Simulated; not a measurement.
# Ti2O6Th, PBE: a self-consistent calculation at fixed positions

Program: an electronic-structure code (development build), plane waves with its own PAW datasets. The cell matches entry 2310475 of the Crystallography Open Database, at 0.988 times its volume per atom.

## Input

Lengths are in Å, energies in eV and positions fractional. Keys for the starting density, mixing and convergence are left out.

```yaml
crystal:
  lattice:
    - [0.0, 3.808876, 0.0]
    - [4.891578, -1.904438, 0.0]
    - [-1.51108, 1.904438, -6.138955]
  atoms:
    - { symbol: Ti, position: [0.822, 0.2495, 0.6055] }
    - { symbol: Ti, position: [0.178, 0.7505, 0.3945] }
    - { symbol: O, position: [0.298, 0.185, 0.589] }
    - { symbol: O, position: [0.702, 0.815, 0.411] }
    - { symbol: Th, position: [0.0, 0.0, 0.0] }
    - { symbol: O, position: [0.974, 0.634, 0.686] }
    - { symbol: O, position: [0.026, 0.366, 0.314] }
    - { symbol: O, position: [0.66, 0.203, 0.883] }
    - { symbol: O, position: [0.34, 0.797, 0.117] }
kpoints:
  mp_grid: { grid: [5, 4, 3], shift: [0.0, 0.5, 0.5] }
magnetization:
  spin_polarized: false
scf:
  occupations: { method: gaussian, width: 0.1184 }
  lower_state_search: "off"
hamiltonian:
  pseudopotentials: { kind: paw }
  xc: pbe
basis:
  ecutwfc: 420
```

## Result

- Free energy: -21652.3692 eV per cell, -2405.8188 eV per atom (its zero depends on the PAW datasets)
- Energy extrapolated to zero smearing: -21652.3692 eV per cell
- Valence electrons: 72
- k-points at the start of the run: 30
- Spin: not polarised

Electrons near each atom are the smooth valence density's integral over a sphere (radii in Å: Ti 1.40, O 0.95, Th 1.40). The spheres may overlap, only waves up to 11 Å⁻¹ are summed, and the values aren't ionic charges.

| Atom | Electrons |
|---|---|
| Ti 1 | 12.26 |
| Ti 2 | 12.26 |
| O 3 | 5.75 |
| O 4 | 5.75 |
| Th 5 | 8.63 |
| O 6 | 5.78 |
| O 7 | 5.78 |
| O 8 | 5.79 |
| O 9 | 5.79 |

Long-wave Fourier components of the smooth valence density, as its integral over the cell times exp(-iG·r), in electrons:

| h k l | d, Å | Re | Im |
|---|---|---|---|
| 0 0 1 | 6.139 | -13.0 | 0.00 |
| 0 1 0 | 4.750 | 7.47 | 0.00 |
| 0 1 -1 | 4.285 | -7.61 | 0.00 |
| 1 0 0 | 3.481 | 13.4 | 0.00 |
| 1 -1 1 | 3.481 | 13.4 | 0.00 |
| 0 1 1 | 3.385 | 20.0 | 0.00 |
| 1 0 1 | 3.320 | -16.3 | 0.00 |
| 1 -1 0 | 3.320 | -16.3 | 0.00 |
| 0 0 2 | 3.070 | 6.08 | 0.00 |
| 0 1 -2 | 2.915 | 17.3 | 0.00 |
| 1 0 -1 | 2.801 | 3.45 | 0.00 |
| 1 -1 2 | 2.801 | 3.45 | 0.00 |
| 1 0 2 | 2.565 | -4.74 | 0.00 |
| 1 -1 -1 | 2.565 | -4.74 | 0.00 |

This state isn't known to be the ground state.
